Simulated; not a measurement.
# Zn4, a composed functional: a self-consistent calculation at fixed positions

Program: an electronic-structure code (development build), plane waves with its own PAW datasets. The cell is a known structure type with other elements put in, then strained and with its atoms displaced. It was generated, and needn't be a real material.

## Input

Lengths are in Å, energies in eV and positions fractional. Keys for the starting density, mixing and convergence are left out.

```yaml
crystal:
  lattice:
    - [1.935839, 3.375263, -0.008541]
    - [-1.912613, 3.361854, -0.007861]
    - [-0.001095, -0.015266, 6.271655]
  atoms:
    - { symbol: Zn, position: [0.316773, 0.332444, 0.387678] }
    - { symbol: Zn, position: [0.670893, 0.659181, 0.871605] }
    - { symbol: Zn, position: [0.336398, 0.349773, 0.010098] }
    - { symbol: Zn, position: [0.690541, 0.665438, 0.49523] }
kpoints:
  mp_grid: { grid: [5, 5, 3], shift: [0.0, 0.5, 0.5] }
magnetization:
  spin_polarized: false
scf:
  occupations: { method: fermi_dirac, width: 0.0703 }
  lower_state_search: "off"
hamiltonian:
  pseudopotentials: { kind: paw }
  xc: { exchange: { b88: 0.79, rpbe: 0.21 }, correlation: vwn5 }
basis:
  ecutwfc: 420
```

## Result

- Free energy: -13442.5940 eV per cell, -3360.6485 eV per atom (its zero depends on the PAW datasets)
- Energy extrapolated to zero smearing: -13442.5757 eV per cell
- Valence electrons: 48
- k-points at the start of the run: 38
- Spin: not polarised

Electrons near each atom are the smooth valence density's integral over a sphere (radii in Å: Zn 1.40). The spheres may overlap, only waves up to 11 Å⁻¹ are summed, and the values aren't ionic charges.

| Atom | Electrons |
|---|---|
| Zn 1 | 11.46 |
| Zn 2 | 11.34 |
| Zn 3 | 11.34 |
| Zn 4 | 11.47 |

Long-wave Fourier components of the smooth valence density, as its integral over the cell times exp(-iG·r), in electrons:

| h k l | d, Å | Re | Im |
|---|---|---|---|
| 0 0 1 | 6.272 | -0.78 | -0.22 |
| 1 1 0 | 3.369 | -18.7 | 0.58 |
| 1 0 0 | 3.352 | -15.8 | 0.36 |
| 0 1 0 | 3.332 | -18.9 | 0.22 |
| 0 0 2 | 3.136 | 18.2 | 16.6 |
| 1 1 -1 | 2.974 | -7.07 | 3.40 |
| 1 1 1 | 2.962 | 12.9 | 4.73 |
| 1 0 -1 | 2.959 | 9.03 | -3.72 |
| 1 0 1 | 2.953 | -11.9 | -4.34 |
| 0 1 -1 | 2.945 | 9.34 | -3.42 |
| 0 1 1 | 2.940 | -10.6 | -3.70 |
| 1 1 -2 | 2.301 | -9.39 | 9.58 |
| 1 0 -2 | 2.293 | -5.54 | 5.20 |
| 1 1 2 | 2.290 | -5.94 | -5.41 |

This state isn't known to be the ground state.
